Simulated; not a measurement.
# S8Au2Sn2Ag4, r2SCAN: a self-consistent calculation at fixed positions

Program: an electronic-structure code (development build), plane waves with its own PAW datasets. The cell is a known structure type with other elements put in, at an estimated volume. It was generated, and needn't be a real material.

## Input

Lengths are in Å, energies in eV and positions fractional. Keys for the starting density, mixing and convergence are left out.

```yaml
crystal:
  lattice:
    - [8.02317, 0.0, 0.0]
    - [0.0, 6.960178, 0.0]
    - [0.0, 0.0, 6.628384]
  atoms:
    - { symbol: S, position: [0.0, 0.637, 0.148] }
    - { symbol: S, position: [0.5, 0.363, 0.648] }
    - { symbol: Au, position: [0.0, 0.6398, 0.53] }
    - { symbol: Au, position: [0.5, 0.3602, 0.03] }
    - { symbol: S, position: [0.256, 0.178, 0.13] }
    - { symbol: S, position: [0.244, 0.822, 0.63] }
    - { symbol: S, position: [0.744, 0.178, 0.13] }
    - { symbol: S, position: [0.756, 0.822, 0.63] }
    - { symbol: Sn, position: [0.0, 0.339, 0.03] }
    - { symbol: Sn, position: [0.5, 0.661, 0.53] }
    - { symbol: Ag, position: [0.2505, 0.1579, 0.502] }
    - { symbol: Ag, position: [0.2495, 0.8421, 0.002] }
    - { symbol: Ag, position: [0.7495, 0.1579, 0.502] }
    - { symbol: Ag, position: [0.7505, 0.8421, 0.002] }
    - { symbol: S, position: [0.0, 0.32, 0.663] }
    - { symbol: S, position: [0.5, 0.68, 0.163] }
kpoints:
  mp_grid: { grid: [3, 3, 3], shift: [0.0, 0.0, 0.5] }
magnetization:
  spin_polarized: false
scf:
  occupations: { method: cold, width: 0.0143 }
  lower_state_search: "off"
hamiltonian:
  pseudopotentials: { kind: paw }
  xc: r2scan
basis:
  ecutwfc: 500
```

## Result

- Free energy: -76068.5593 eV per cell, -4754.2850 eV per atom (its zero depends on the PAW datasets)
- Energy extrapolated to zero smearing: -76068.5587 eV per cell
- Valence electrons: 190
- k-points at the start of the run: 8
- Spin: not polarised

Electrons near each atom are the smooth valence density's integral over a sphere (radii in Å: S 1.32, Au 1.40, Sn 1.40, Ag 1.40). The spheres may overlap, only waves up to 11 Å⁻¹ are summed, and the values aren't ionic charges.

| Atom | Electrons |
|---|---|
| S 1 | 5.48 |
| S 2 | 5.48 |
| Au 3 | 17.93 |
| Au 4 | 17.93 |
| S 5 | 5.44 |
| S 6 | 5.44 |
| S 7 | 5.44 |
| S 8 | 5.44 |
| Sn 9 | 12.47 |
| Sn 10 | 12.47 |
| Ag 11 | 18.06 |
| Ag 12 | 18.06 |
| Ag 13 | 18.06 |
| Ag 14 | 18.06 |
| S 15 | 5.42 |
| S 16 | 5.42 |

Long-wave Fourier components of the smooth valence density, as its integral over the cell times exp(-iG·r), in electrons:

| h k l | d, Å | Re | Im |
|---|---|---|---|
| 0 1 0 | 6.960 | 1.01 | 0.00 |
| 1 1 0 | 5.258 | 0.00 | 5.11 |
| 1 -1 0 | 5.258 | 0.00 | -5.11 |
| 1 0 1 | 5.110 | -8.88 | 2.76 |
| 1 0 -1 | 5.110 | -8.88 | -2.76 |
| 0 1 1 | 4.800 | -6.56 | 9.35 |
| 0 1 -1 | 4.800 | 6.56 | 9.35 |
| 1 1 1 | 4.119 | 6.30 | -0.07 |
| 1 1 -1 | 4.119 | 6.30 | 0.07 |
| 1 -1 1 | 4.119 | 6.30 | -0.07 |
| 1 -1 -1 | 4.119 | 6.30 | 0.07 |
| 2 0 0 | 4.012 | -11.5 | 0.00 |
| 0 2 0 | 3.480 | -48.1 | 0.00 |
| 2 1 0 | 3.476 | -69.4 | 0.00 |

This state isn't known to be the ground state.
